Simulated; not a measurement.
# SrC3O3, r2SCAN: a self-consistent calculation at fixed positions

Program: an electronic-structure code (development build), plane waves with its own PAW datasets. The system is an isolated atom, molecule or cluster in a periodic box.

## Input

Lengths are in Å, energies in eV and positions fractional. Keys for the starting density, mixing and convergence are left out.

```yaml
crystal:
  lattice:
    - [15.218365, 0.0, 0.0]
    - [0.0, 15.218365, 0.0]
    - [0.0, 0.0, 15.218365]
  atoms:
    - { symbol: Sr, position: [0.5, 0.5, 0.5] }
    - { symbol: C, position: [0.678953255, 0.5, 0.5] }
    - { symbol: O, position: [0.754519847, 0.5, 0.5] }
    - { symbol: C, position: [0.410523373, 0.654978065, 0.5] }
    - { symbol: O, position: [0.372740077, 0.720420653, 0.5] }
    - { symbol: C, position: [0.410523373, 0.345021935, 0.5] }
    - { symbol: O, position: [0.372740077, 0.279579347, 0.5] }
kpoints:
  mp_grid: { grid: [1, 1, 1], shift: [0.0, 0.0, 0.0] }
magnetization:
  spin_polarized: false
scf:
  occupations: { method: fermi_dirac }
  lower_state_search: "off"
hamiltonian:
  pseudopotentials: { kind: paw }
  xc: r2scan
basis:
  ecutwfc: 500
```

## Result

- Free energy: -6009.1305 eV per cell, -858.4472 eV per atom (its zero depends on the PAW datasets)
- Energy extrapolated to zero smearing: -6008.9081 eV per cell
- Valence electrons: 40
- k-points at the start of the run: 1
- Spin: not polarised

Electrons near each atom are the smooth valence density's integral over a sphere (radii in Å: Sr 1.40, C 1.06, O 0.95). The spheres may overlap, only waves up to 11 Å⁻¹ are summed, and the values aren't ionic charges.

| Atom | Electrons |
|---|---|
| Sr 1 | 8.00 |
| C 2 | 4.73 |
| O 3 | 5.99 |
| C 4 | 4.73 |
| O 5 | 5.99 |
| C 6 | 4.73 |
| O 7 | 5.99 |

Long-wave Fourier components of the smooth valence density, as its integral over the cell times exp(-iG·r), in electrons:

| h k l | d, Å | Re | Im |
|---|---|---|---|
| 0 0 1 | 15.218 | -39.2 | 0.00 |
| 0 1 0 | 15.218 | -25.8 | 0.00 |
| 1 0 0 | 15.218 | -25.7 | -3.26 |
| 0 1 1 | 10.761 | 25.2 | 0.00 |
| 0 1 -1 | 10.761 | 25.2 | 0.00 |
| 1 0 1 | 10.761 | 25.2 | 3.21 |
| 1 0 -1 | 10.761 | 25.2 | 3.21 |
| 1 1 0 | 10.761 | 15.5 | -5.52 |
| 1 -1 0 | 10.761 | 15.5 | -5.52 |
| 1 1 1 | 8.786 | -15.1 | 5.43 |
| 1 1 -1 | 8.786 | -15.1 | 5.43 |
| 1 -1 1 | 8.786 | -15.1 | 5.43 |
| 1 -1 -1 | 8.786 | -15.1 | 5.43 |
| 0 0 2 | 7.609 | 36.9 | 0.00 |

This state isn't known to be the ground state.
